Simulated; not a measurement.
# Cl6KMnCs2, r2SCAN +U: a self-consistent calculation at fixed positions

Program: an electronic-structure code (development build), plane waves with its own PAW datasets. The cell is a known structure type with other elements put in, then strained and with its atoms displaced. It was generated, and needn't be a real material.

## Input

Lengths are in Å, energies in eV and positions fractional. Keys for the starting density, mixing and convergence are left out.

```yaml
crystal:
  lattice:
    - [0.009512, 5.112379, 5.17339]
    - [4.886955, 0.089585, 5.093317]
    - [4.971732, 5.117082, 0.004809]
  atoms:
    - { symbol: Cl, position: [0.7938, 0.196698, 0.195624] }
    - { symbol: Cl, position: [0.231191, 0.759483, 0.25891] }
    - { symbol: Cl, position: [0.221249, 0.792421, 0.80065] }
    - { symbol: Cl, position: [0.797079, 0.219223, 0.781301] }
    - { symbol: Cl, position: [0.182366, 0.218849, 0.763995] }
    - { symbol: Cl, position: [0.801032, 0.796762, 0.20171] }
    - { symbol: K, position: [0.512311, 0.481057, 0.501315] }
    - { symbol: Mn, position: [0.009, 0.956292, 0.006526], spin: 4.5 }
    - { symbol: Cs, position: [0.238646, 0.203704, 0.278054] }
    - { symbol: Cs, position: [0.754367, 0.751373, 0.710082] }
kpoints:
  mp_grid: { grid: [3, 3, 3], shift: [0.5, 0.5, 0.5] }
magnetization:
  spin_polarized: true
scf:
  occupations: { method: methfessel_paxton, width: 0.0922 }
hamiltonian:
  pseudopotentials: { kind: paw }
  xc: r2scan
  hubbard:
    projectors: all-electron-ortho-atomic
    sites: [{ species: Mn, l: d, u_eff: 1.31 }]
    double_counting: amf
basis:
  ecutwfc: 500
```

## Result

- Free energy: -23333.7876 eV per cell, -2333.3788 eV per atom (its zero depends on the PAW datasets)
- Energy extrapolated to zero smearing: -23333.7876 eV per cell
- Valence electrons: 84
- k-points at the start of the run: 14
- Spin: collinear
- Total spin moment of the cell: about 2.0 μB

Electrons near each atom are the smooth valence density's integral over a sphere (radii in Å: Cl 1.28, K 1.40, Mn 1.40, Cs 1.40). The spheres may overlap, only waves up to 11 Å⁻¹ are summed, and the values aren't ionic charges. The spin moments are the program's own, from other spheres that don't overlap.

| Atom | Electrons | Spin moment, μB |
|---|---|---|
| Cl 1 | 6.41 | 0.02 |
| Cl 2 | 6.30 | 0.00 |
| Cl 3 | 6.73 | 0.07 |
| Cl 4 | 6.36 | -0.01 |
| Cl 5 | 6.36 | 0.01 |
| Cl 6 | 6.63 | 0.03 |
| K 7 | 7.91 | 0.00 |
| Mn 8 | 16.31 | 1.42 |
| Cs 9 | 6.70 | 0.01 |
| Cs 10 | 6.70 | 0.01 |

Eigenvalues of the Hubbard occupation matrices (spin up; spin down):

- Mn 8 3d: 0.31 0.42 0.97 0.98 0.99; 0.14 0.19 0.28 0.41 0.97

Long-wave Fourier components of the smooth valence density, as its integral over the cell times exp(-iG·r), in electrons:

| h k l | d, Å | Re | Im |
|---|---|---|---|
| 1 1 1 | 5.858 | 17.1 | 2.24 |
| 0 0 1 | 5.854 | 10.1 | -0.42 |
| 1 0 0 | 5.842 | 15.9 | -0.30 |
| 0 1 0 | 5.721 | 15.1 | 2.94 |
| 1 1 0 | 5.130 | 21.3 | 0.80 |
| 1 0 1 | 5.069 | 19.5 | 1.13 |
| 0 1 1 | 4.923 | 21.1 | 1.28 |
| 2 1 1 | 3.636 | 19.6 | 3.49 |
| 1 0 -1 | 3.579 | 18.7 | 0.49 |
| 0 1 -1 | 3.576 | 16.4 | 4.84 |
| 1 1 2 | 3.566 | 18.1 | 7.63 |
| 1 2 1 | 3.526 | 18.4 | 7.09 |
| 1 -1 0 | 3.498 | 17.0 | -2.99 |
| 2 1 0 | 3.100 | 0.60 | 0.97 |

This state isn't known to be the ground state.
